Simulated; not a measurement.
# Ge2Si4, PBE: a self-consistent calculation at fixed positions

Program: an electronic-structure code (development build), plane waves with its own PAW datasets. The cell is a known structure type with other elements put in, then strained and with its atoms displaced. It was generated, and needn't be a real material.

## Input

Lengths are in Å, energies in eV and positions fractional. Keys for the starting density, mixing and convergence are left out.

```yaml
crystal:
  lattice:
    - [0.027416, 4.820864, -0.002546]
    - [4.744356, 0.027416, -0.034037]
    - [2.416595, 2.426437, -4.341546]
  atoms:
    - { symbol: Ge, position: [0.515445, 0.502451, 0.99846] }
    - { symbol: Si, position: [0.375597, 0.870186, 0.750944] }
    - { symbol: Si, position: [0.127433, 0.139497, 0.235917] }
    - { symbol: Si, position: [0.864818, 0.354933, 0.731391] }
    - { symbol: Si, position: [0.619522, 0.5799, 0.27993] }
    - { symbol: Ge, position: [0.262335, 0.770561, 0.491183] }
kpoints:
  mp_grid: { grid: [4, 4, 4], shift: [0.0, 0.0, 0.5] }
magnetization:
  spin_polarized: false
scf:
  occupations: { method: fermi_dirac }
  lower_state_search: "off"
hamiltonian:
  pseudopotentials: { kind: paw }
  xc: pbe
basis:
  ecutwfc: 420
```

## Result

- Free energy: -11121.2066 eV per cell, -1853.5344 eV per atom (its zero depends on the PAW datasets)
- Energy extrapolated to zero smearing: -11121.1649 eV per cell
- Valence electrons: 44
- k-points at the start of the run: 32
- Spin: not polarised

Electrons near each atom are the smooth valence density's integral over a sphere (radii in Å: Ge 1.40, Si 1.40). The spheres may overlap, only waves up to 11 Å⁻¹ are summed, and the values aren't ionic charges.

| Atom | Electrons |
|---|---|
| Ge 1 | 14.51 |
| Si 2 | 4.01 |
| Si 3 | 3.92 |
| Si 4 | 3.62 |
| Si 5 | 3.87 |
| Ge 6 | 14.36 |

Long-wave Fourier components of the smooth valence density, as its integral over the cell times exp(-iG·r), in electrons:

| h k l | d, Å | Re | Im |
|---|---|---|---|
| 0 0 1 | 4.323 | -0.44 | -0.50 |
| 1 0 1 | 4.212 | -11.0 | 11.7 |
| 1 0 0 | 4.209 | -12.4 | -10.2 |
| 0 1 1 | 4.184 | -12.1 | -10.8 |
| 0 1 0 | 4.134 | -10.2 | 10.7 |
| 1 1 1 | 3.401 | 0.01 | 0.82 |
| 1 -1 0 | 3.362 | -0.03 | -1.46 |
| 1 1 2 | 2.687 | 17.9 | 1.13 |
| 1 -1 -1 | 2.666 | 18.4 | 1.99 |
| 1 1 0 | 2.659 | 18.2 | -5.67 |
| 1 -1 1 | 2.642 | 17.8 | -2.35 |
| 0 1 2 | 2.479 | -8.73 | 8.63 |
| 1 0 2 | 2.475 | -8.40 | -8.20 |
| 1 0 -1 | 2.473 | -7.35 | 9.39 |

This state isn't known to be the ground state.
